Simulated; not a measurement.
# O, a composed functional: a self-consistent calculation at fixed positions

Program: an electronic-structure code (development build), plane waves with its own PAW datasets. The system is an isolated atom, molecule or cluster in a periodic box.

## Input

Lengths are in Å, energies in eV and positions fractional. Keys for the starting density, mixing and convergence are left out.

```yaml
crystal:
  lattice:
    - [9.88351, 0.0, 0.0]
    - [0.0, 8.256645, 0.0]
    - [0.0, 0.0, 9.81032]
  atoms:
    - { symbol: O, position: [0.219166, 0.789495, 0.417705] }
kpoints:
  mp_grid: { grid: [1, 1, 1], shift: [0.0, 0.0, 0.0] }
magnetization:
  spin_polarized: false
scf:
  occupations: { method: fermi_dirac, width: 0.0562 }
  lower_state_search: "off"
hamiltonian:
  pseudopotentials: { kind: paw }
  xc: { exchange: r2scan, correlation: pbesol }
basis:
  ecutwfc: 500
```

## Result

- Free energy: -561.4718 eV per cell, -561.4718 eV per atom (its zero depends on the PAW datasets)
- Energy extrapolated to zero smearing: -561.3645 eV per cell
- Valence electrons: 6
- k-points at the start of the run: 1
- Spin: not polarised

Electrons near each atom are the smooth valence density's integral over a sphere (radii in Å: O 0.95). The spheres may overlap, only waves up to 11 Å⁻¹ are summed, and the values aren't ionic charges.

| Atom | Electrons |
|---|---|
| O 1 | 5.03 |

Long-wave Fourier components of the smooth valence density, as its integral over the cell times exp(-iG·r), in electrons:

| h k l | d, Å | Re | Im |
|---|---|---|---|
| 1 0 0 | 9.883 | 1.12 | -5.68 |
| 0 0 1 | 9.810 | -5.03 | -2.86 |
| 0 1 0 | 8.257 | 1.40 | 5.53 |
| 1 0 1 | 6.963 | -3.65 | 4.23 |
| 1 0 -1 | 6.963 | 1.78 | 5.30 |
| 1 1 0 | 6.337 | 5.50 | -0.30 |
| 1 -1 0 | 6.337 | -4.98 | -2.36 |
| 0 1 1 | 6.317 | 1.46 | -5.31 |
| 0 1 -1 | 6.317 | -3.81 | -3.97 |
| 1 1 1 | 5.323 | -4.76 | -2.37 |
| 1 1 -1 | 5.323 | -4.48 | 2.88 |
| 1 -1 1 | 5.323 | 3.06 | 4.35 |
| 1 -1 -1 | 5.323 | 5.30 | -0.40 |
| 2 0 0 | 4.942 | -4.84 | -1.97 |

This state isn't known to be the ground state.
